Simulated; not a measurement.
# LiCe, PBEsol: a self-consistent calculation at fixed positions

Program: an electronic-structure code (development build), plane waves with its own PAW datasets. The cell is a known structure type with other elements put in, at an estimated volume. It was generated, and needn't be a real material.

## Input

Lengths are in Å, energies in eV and positions fractional. Keys for the starting density, mixing and convergence are left out.

```yaml
crystal:
  lattice:
    - [3.46717748, 0.0, 0.0]
    - [0.0, 3.46717748, 0.0]
    - [0.0, 0.0, 3.46717748]
  atoms:
    - { symbol: Li, position: [0.0, 0.0, 0.0] }
    - { symbol: Ce, position: [0.5, 0.5, 0.5] }
kpoints:
  mp_grid: { grid: [5, 5, 5], shift: [0.0, 0.0, 0.0] }
magnetization:
  spin_polarized: false
scf:
  occupations: { method: fermi_dirac }
  lower_state_search: "off"
hamiltonian:
  pseudopotentials: { kind: paw }
  xc: pbesol
basis:
  ecutwfc: 420
```

## Result

- Free energy: -6686.9912 eV per cell, -3343.4956 eV per atom (its zero depends on the PAW datasets)
- Energy extrapolated to zero smearing: -6686.9119 eV per cell
- Valence electrons: 15
- k-points at the start of the run: 10
- Spin: not polarised

Electrons near each atom are the smooth valence density's integral over a sphere (radii in Å: Li 1.40, Ce 1.40). The spheres may overlap, only waves up to 11 Å⁻¹ are summed, and the values aren't ionic charges.

| Atom | Electrons |
|---|---|
| Li 1 | 3.02 |
| Ce 2 | 9.45 |

Long-wave Fourier components of the smooth valence density, as its integral over the cell times exp(-iG·r), in electrons:

| h k l | d, Å | Re | Im |
|---|---|---|---|
| 0 0 1 | 3.467 | -3.59 | 0.00 |
| 0 1 0 | 3.467 | -3.59 | 0.00 |
| 1 0 0 | 3.467 | -3.59 | 0.00 |
| 0 1 1 | 2.452 | 4.61 | 0.00 |
| 0 1 -1 | 2.452 | 4.61 | 0.00 |
| 1 0 1 | 2.452 | 4.61 | 0.00 |
| 1 0 -1 | 2.452 | 4.61 | 0.00 |
| 1 1 0 | 2.452 | 4.61 | 0.00 |
| 1 -1 0 | 2.452 | 4.61 | 0.00 |
| 1 1 1 | 2.002 | -0.12 | 0.00 |
| 1 1 -1 | 2.002 | -0.12 | 0.00 |
| 1 -1 1 | 2.002 | -0.12 | 0.00 |
| 1 -1 -1 | 2.002 | -0.12 | 0.00 |
| 0 0 2 | 1.734 | 1.94 | 0.00 |

This state isn't known to be the ground state.
